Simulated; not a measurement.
# La2, r2SCAN: a self-consistent calculation at fixed positions

Program: an electronic-structure code (development build), plane waves with its own PAW datasets. The cell matches entry 9008503 of the Crystallography Open Database, at 1.006 times its volume per atom.

## Input

Lengths are in Å, energies in eV and positions fractional. Keys for the starting density, mixing and convergence are left out.

```yaml
crystal:
  lattice:
    - [3.75695397, 0.0, 0.0]
    - [-1.87847699, 3.25362233, 0.0]
    - [0.0, 0.0, 6.08125616]
  atoms:
    - { symbol: La, position: [0.33333, 0.66667, 0.25] }
    - { symbol: La, position: [0.66666, 0.33333, 0.75] }
kpoints:
  mp_grid: { grid: [6, 6, 3], shift: [0.0, 0.0, 0.5] }
magnetization:
  spin_polarized: false
scf:
  occupations: { method: fermi_dirac }
  lower_state_search: "off"
hamiltonian:
  pseudopotentials: { kind: paw }
  xc: r2scan
basis:
  ecutwfc: 500
```

## Result

- Free energy: -12529.3181 eV per cell, -6264.6591 eV per atom (its zero depends on the PAW datasets)
- Energy extrapolated to zero smearing: -12529.2519 eV per cell
- Valence electrons: 22
- k-points at the start of the run: 14
- Spin: not polarised

Electrons near each atom are the smooth valence density's integral over a sphere (radii in Å: La 1.40). The spheres may overlap, only waves up to 11 Å⁻¹ are summed, and the values aren't ionic charges.

| Atom | Electrons |
|---|---|
| La 1 | 8.25 |
| La 2 | 8.25 |

Long-wave Fourier components of the smooth valence density, as its integral over the cell times exp(-iG·r), in electrons:

| h k l | d, Å | Re | Im |
|---|---|---|---|
| 1 -1 0 | 3.254 | -4.47 | 0.00 |
| 0 1 0 | 3.254 | -4.47 | 0.00 |
| 1 0 0 | 3.254 | -4.47 | 0.00 |
| 0 0 2 | 3.041 | -7.99 | 0.00 |
| 0 1 1 | 2.869 | 6.26 | 0.00 |
| 0 1 -1 | 2.869 | -6.26 | 0.00 |
| 1 -1 1 | 2.869 | 6.26 | 0.00 |
| 1 -1 -1 | 2.869 | -6.26 | 0.00 |
| 1 0 1 | 2.869 | -6.26 | 0.00 |
| 1 0 -1 | 2.869 | 6.26 | 0.00 |
| 0 1 2 | 2.221 | 2.11 | 0.00 |
| 0 1 -2 | 2.221 | 2.11 | 0.00 |
| 1 0 2 | 2.221 | 2.11 | 0.00 |
| 1 0 -2 | 2.221 | 2.11 | 0.00 |

This state isn't known to be the ground state.
